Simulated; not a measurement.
# Tl2Ga2Se4, a composed functional: a self-consistent calculation at fixed positions

Program: an electronic-structure code (development build), plane waves with its own PAW datasets. The cell is strained, with displaced atoms. It was generated, and needn't be a real material.

## Input

Lengths are in Å, energies in eV and positions fractional. Keys for the starting density, mixing and convergence are left out.

```yaml
crystal:
  lattice:
    - [-0.043004, -0.06559, 6.383673]
    - [3.816484, -4.000765, 3.206009]
    - [3.940725, 4.082002, -3.259977]
  atoms:
    - { symbol: Tl, position: [0.268834, 0.985172, 0.03472] }
    - { symbol: Tl, position: [0.708729, 0.988137, 0.005176] }
    - { symbol: Ga, position: [0.748901, 0.527516, 0.506951] }
    - { symbol: Ga, position: [0.270667, 0.470596, 0.566914] }
    - { symbol: Se, position: [0.63846, 0.51954, 0.804329] }
    - { symbol: Se, position: [0.111681, 0.226198, 0.497932] }
    - { symbol: Se, position: [0.368198, 0.498305, 0.160803] }
    - { symbol: Se, position: [0.837322, 0.814872, 0.490177] }
kpoints:
  mp_grid: { grid: [4, 3, 3], shift: [0.5, 0.0, 0.0] }
magnetization:
  spin_polarized: false
scf:
  occupations: { method: fermi_dirac, width: 0.0236 }
  lower_state_search: "off"
hamiltonian:
  pseudopotentials: { kind: paw }
  xc: { exchange: { slater: 0.11, pbe: 0.89 }, correlation: pbe }
basis:
  ecutwfc: 420
```

## Result

- Free energy: -52167.0183 eV per cell, -6520.8773 eV per atom (its zero depends on the PAW datasets)
- Energy extrapolated to zero smearing: -52167.0183 eV per cell
- Valence electrons: 116
- k-points at the start of the run: 18
- Spin: not polarised

Electrons near each atom are the smooth valence density's integral over a sphere (radii in Å: Tl 1.40, Ga 1.40, Se 1.40). The spheres may overlap, only waves up to 11 Å⁻¹ are summed, and the values aren't ionic charges.

| Atom | Electrons |
|---|---|
| Tl 1 | 11.21 |
| Tl 2 | 11.23 |
| Ga 3 | 12.67 |
| Ga 4 | 12.55 |
| Se 5 | 15.20 |
| Se 6 | 15.45 |
| Se 7 | 15.00 |
| Se 8 | 15.20 |

Long-wave Fourier components of the smooth valence density, as its integral over the cell times exp(-iG·r), in electrons:

| h k l | d, Å | Re | Im |
|---|---|---|---|
| 0 0 1 | 5.631 | -16.9 | 2.75 |
| 0 1 0 | 5.517 | -21.9 | 2.22 |
| 1 1 -1 | 5.043 | 7.21 | 2.92 |
| 1 0 -1 | 4.961 | -12.2 | -4.53 |
| 1 0 0 | 4.944 | -5.74 | 3.05 |
| 1 1 0 | 4.896 | -4.33 | -2.13 |
| 0 1 -1 | 4.007 | 19.0 | 10.8 |
| 0 1 1 | 3.878 | 18.4 | -5.27 |
| 2 1 -1 | 3.191 | 12.6 | -7.96 |
| 1 1 -2 | 3.162 | -41.0 | 3.64 |
| 1 0 -2 | 3.109 | 42.0 | -1.81 |
| 1 2 -1 | 3.105 | 22.8 | -7.56 |
| 1 0 1 | 3.097 | -34.7 | -5.82 |
| 1 -1 0 | 3.074 | 36.7 | 6.00 |

This state isn't known to be the ground state.
